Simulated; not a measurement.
# NbIBi, a composed functional: a self-consistent calculation at fixed positions

Program: an electronic-structure code (development build), plane waves with its own PAW datasets. The cell is a known structure type with other elements put in, then strained and with its atoms displaced. It was generated, and needn't be a real material.

## Input

Lengths are in Å, energies in eV and positions fractional. Keys for the starting density, mixing and convergence are left out.

```yaml
crystal:
  lattice:
    - [4.013366, 0.025963, -0.056053]
    - [-1.984198, 3.429541, 0.041884]
    - [-0.088155, 0.025165, 6.361098]
  atoms:
    - { symbol: Nb, position: [0.624147, 0.273276, 0.439234], spin: 1.0 }
    - { symbol: I, position: [0.309259, 0.64863, 0.717827], spin: 0.0 }
    - { symbol: Bi, position: [0.025773, 0.045598, 0.000267], spin: 0.0 }
kpoints:
  mp_grid: { grid: [5, 5, 3], shift: [0, 0, 0] }
magnetization:
  spin_polarized: true
scf:
  occupations: { method: fermi_dirac }
hamiltonian:
  pseudopotentials: { kind: paw }
  xc:
    exchange: pbe
    correlation: pbe
    exx: { coeff: 0.293, omega: 0.162 }
basis:
  ecutwfc: 420
```

## Result

- Free energy: -24469.9242 eV per cell, -8156.6414 eV per atom (its zero depends on the PAW datasets)
- Energy extrapolated to zero smearing: -24469.8989 eV per cell
- Valence electrons: 45
- k-points at the start of the run: 38
- Spin: collinear
- Total spin moment of the cell: about 1.3 μB

Electrons near each atom are the smooth valence density's integral over a sphere (radii in Å: Nb 1.40, I 1.40, Bi 1.40). The spheres may overlap, only waves up to 11 Å⁻¹ are summed, and the values aren't ionic charges. The spin moments are the program's own, from other spheres that don't overlap.

| Atom | Electrons | Spin moment, μB |
|---|---|---|
| Nb 1 | 10.97 | 1.18 |
| I 2 | 15.29 | -0.03 |
| Bi 3 | 12.82 | -0.11 |

Long-wave Fourier components of the smooth valence density, as its integral over the cell times exp(-iG·r), in electrons:

| h k l | d, Å | Re | Im |
|---|---|---|---|
| 0 0 1 | 6.359 | -0.46 | 10.3 |
| 1 0 0 | 3.486 | -0.66 | -6.50 |
| 1 -1 0 | 3.447 | -1.58 | 4.39 |
| 0 1 0 | 3.442 | 0.91 | -1.16 |
| 0 0 2 | 3.179 | 3.76 | 0.64 |
| 1 0 -1 | 3.083 | 2.12 | -2.02 |
| 1 -1 -1 | 3.067 | 23.3 | 8.23 |
| 0 1 1 | 3.038 | -0.74 | -3.25 |
| 1 0 1 | 3.031 | 24.0 | -5.63 |
| 0 1 -1 | 3.017 | 20.1 | 7.82 |
| 1 -1 1 | 2.995 | 2.22 | 0.47 |
| 1 0 -2 | 2.373 | 11.2 | 9.73 |
| 1 -1 -2 | 2.370 | 2.15 | -8.19 |
| 0 1 2 | 2.345 | 15.1 | -9.58 |

This state isn't known to be the ground state.
